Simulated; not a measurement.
# WCo2S4MnNbF6, a composed functional +U: a self-consistent calculation at fixed positions

Program: an electronic-structure code (development build), plane waves with its own PAW datasets. The cell is a stack of two films. It was generated, and needn't be a real material.

## Input

Lengths are in Å, energies in eV and positions fractional. Keys for the starting density, mixing and convergence are left out.

```yaml
crystal:
  lattice:
    - [5.541233, 0.02578, 0.012993]
    - [-0.025003, -5.321128, -0.037193]
    - [0.021582, 0.063693, 9.115726]
  atoms:
    - { symbol: W, position: [0.458851, 0.306815, 0.261216], spin: 1.0 }
    - { symbol: Co, position: [0.957488, 0.304733, 0.262045], spin: -3.0 }
    - { symbol: Co, position: [0.460291, 0.806828, 0.263041], spin: 3.0 }
    - { symbol: S, position: [0.704142, 0.537419, 0.134929], spin: 0.0 }
    - { symbol: S, position: [0.699674, 0.063893, 0.386168], spin: 0.0 }
    - { symbol: S, position: [0.223813, 0.069111, 0.136415], spin: 0.0 }
    - { symbol: S, position: [0.222808, 0.542629, 0.385582], spin: 0.0 }
    - { symbol: Mn, position: [0.704359, 0.283132, 0.832204], spin: -4.5 }
    - { symbol: Nb, position: [0.206206, 0.790008, 0.836819], spin: 1.0 }
    - { symbol: F, position: [0.486432, 0.971506, 0.877519], spin: 0.0 }
    - { symbol: F, position: [0.235804, 0.887988, 0.621597], spin: 0.0 }
    - { symbol: F, position: [0.396623, 0.489081, 0.788449], spin: 0.0 }
    - { symbol: F, position: [0.918361, 0.598779, 0.787375], spin: 0.0 }
    - { symbol: F, position: [0.725973, 0.186801, 0.604158], spin: 0.0 }
    - { symbol: F, position: [0.004203, 0.072195, 0.879999], spin: 0.0 }
kpoints:
  mp_grid: { grid: [3, 4, 2], shift: [0.0, 0.0, 0.0] }
magnetization:
  spin_polarized: true
scf:
  occupations: { method: fermi_dirac, width: 0.0217 }
hamiltonian:
  pseudopotentials: { kind: paw }
  xc: { exchange: { rpw86: 0.79, slater: 0.21 }, correlation: pbesol }
  hubbard:
    projectors: all-electron-ortho-atomic
    sites:
      - { species: Co, l: d, u_eff: 1.39 }
      - { species: Mn, l: d, u_eff: 6.68 }
      - { species: Nb, l: d, u_eff: 1.72 }
basis:
  ecutwfc: 420
```

## Result

- Free energy: -37598.4237 eV per cell, -2506.5616 eV per atom (its zero depends on the PAW datasets)
- Energy extrapolated to zero smearing: -37598.4237 eV per cell
- Valence electrons: 142
- k-points at the start of the run: 14
- Spin: collinear
- Total spin moment of the cell: about -4.0 μB

Electrons near each atom are the smooth valence density's integral over a sphere (radii in Å: W 1.40, Co 1.39, S 1.32, Mn 1.40, Nb 1.40, F 0.96). The spheres may overlap, only waves up to 11 Å⁻¹ are summed, and the values aren't ionic charges. The spin moments are the program's own, from other spheres that don't overlap.

| Atom | Electrons | Spin moment, μB |
|---|---|---|
| W 1 | 13.36 | 0.01 |
| Co 2 | 17.02 | -1.39 |
| Co 3 | 17.07 | 1.35 |
| S 4 | 5.68 | 0.01 |
| S 5 | 5.61 | 0.00 |
| S 6 | 5.74 | -0.02 |
| S 7 | 5.67 | 0.01 |
| Mn 8 | 13.99 | -4.18 |
| Nb 9 | 11.88 | 0.40 |
| F 10 | 6.80 | -0.02 |
| F 11 | 6.63 | 0.02 |
| F 12 | 6.75 | 0.02 |
| F 13 | 6.75 | -0.02 |
| F 14 | 6.66 | -0.02 |
| F 15 | 6.79 | 0.02 |

Long-wave Fourier components of the smooth valence density, as its integral over the cell times exp(-iG·r), in electrons:

| h k l | d, Å | Re | Im |
|---|---|---|---|
| 0 0 1 | 9.115 | 11.1 | -6.88 |
| 1 0 0 | 5.541 | -13.0 | -1.70 |
| 0 1 0 | 5.321 | 3.62 | -15.1 |
| 1 0 1 | 4.745 | -2.60 | 10.7 |
| 1 0 -1 | 4.725 | 4.52 | -9.88 |
| 0 1 -1 | 4.623 | 9.65 | -5.08 |
| 0 1 1 | 4.567 | -8.49 | 5.77 |
| 0 0 2 | 4.558 | -58.5 | 30.2 |
| 1 -1 0 | 3.856 | -35.2 | 3.07 |
| 1 1 0 | 3.820 | 25.5 | -18.4 |
| 1 -1 1 | 3.568 | 29.8 | -17.5 |
| 1 -1 -1 | 3.534 | -19.9 | -1.75 |
| 1 1 -1 | 3.532 | 21.3 | -30.9 |
| 1 0 2 | 3.528 | 7.02 | 0.07 |

This state isn't known to be the ground state.
